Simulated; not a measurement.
# Sb2Ag2Na4, HSE06: a self-consistent calculation at fixed positions

Program: an electronic-structure code (development build), plane waves with its own PAW datasets. The cell is a known structure type with other elements put in, at an estimated volume. It was generated, and needn't be a real material.

## Input

Lengths are in Å, energies in eV and positions fractional. Keys for the starting density, mixing and convergence are left out.

```yaml
crystal:
  lattice:
    - [4.656018, 3.794461, 0.0]
    - [4.656018, -3.794461, 0.0]
    - [0.0, 0.0, -5.861795]
  atoms:
    - { symbol: Sb, position: [0.2076, 0.7924, 0.75] }
    - { symbol: Sb, position: [0.7924, 0.2076, 0.25] }
    - { symbol: Ag, position: [0.5, 0.5, 0.0] }
    - { symbol: Ag, position: [0.5, 0.5, 0.5] }
    - { symbol: Na, position: [0.6614, 0.9836, 0.75] }
    - { symbol: Na, position: [0.3386, 0.0164, 0.25] }
    - { symbol: Na, position: [0.9836, 0.6614, 0.25] }
    - { symbol: Na, position: [0.0164, 0.3386, 0.75] }
kpoints:
  mp_grid: { grid: [2, 2, 2], shift: [0, 0, 0] }
magnetization:
  spin_polarized: false
scf:
  occupations: { method: fermi_dirac }
hamiltonian:
  pseudopotentials: { kind: paw }
  xc: hse06
basis:
  ecutwfc: 420
```

## Result

The hybrid ran on the mesh above. Its free energy and density were then corrected to a 3×3×3 mesh, by adding the change that a PBE run showed between the two meshes.

- Free energy: -34114.7557 eV per cell, -4264.3445 eV per atom (its zero depends on the PAW datasets)
- Valence electrons: 104
- k-points at the start of the run: 6
- Spin: not polarised

Electrons near each atom are the smooth valence density's integral over a sphere (radii in Å: Sb 1.40, Ag 1.40, Na 1.40). The spheres may overlap, only waves up to 11 Å⁻¹ are summed, and the values aren't ionic charges.

| Atom | Electrons |
|---|---|
| Sb 1 | 13.21 |
| Sb 2 | 13.21 |
| Ag 3 | 18.14 |
| Ag 4 | 18.14 |
| Na 5 | 8.24 |
| Na 6 | 8.24 |
| Na 7 | 8.24 |
| Na 8 | 8.24 |

Long-wave Fourier components of the smooth valence density, as its integral over the cell times exp(-iG·r), in electrons:

| h k l | d, Å | Re | Im |
|---|---|---|---|
| 0 1 0 | 5.883 | -19.5 | 0.00 |
| 1 0 0 | 5.883 | -19.5 | 0.00 |
| 1 1 0 | 4.656 | 36.7 | 0.00 |
| 0 1 1 | 4.152 | -10.6 | 0.00 |
| 0 1 -1 | 4.152 | 10.6 | 0.00 |
| 1 0 1 | 4.152 | 10.6 | 0.00 |
| 1 0 -1 | 4.152 | -10.6 | 0.00 |
| 1 -1 0 | 3.795 | -1.90 | 0.00 |
| 1 -1 1 | 3.185 | -14.9 | 0.00 |
| 1 -1 -1 | 3.185 | 14.9 | 0.00 |
| 0 2 0 | 2.941 | 17.1 | 0.00 |
| 2 0 0 | 2.941 | 17.1 | 0.00 |
| 0 0 2 | 2.931 | -18.9 | 0.00 |
| 1 2 0 | 2.873 | -33.6 | 0.00 |

This state isn't known to be the ground state.
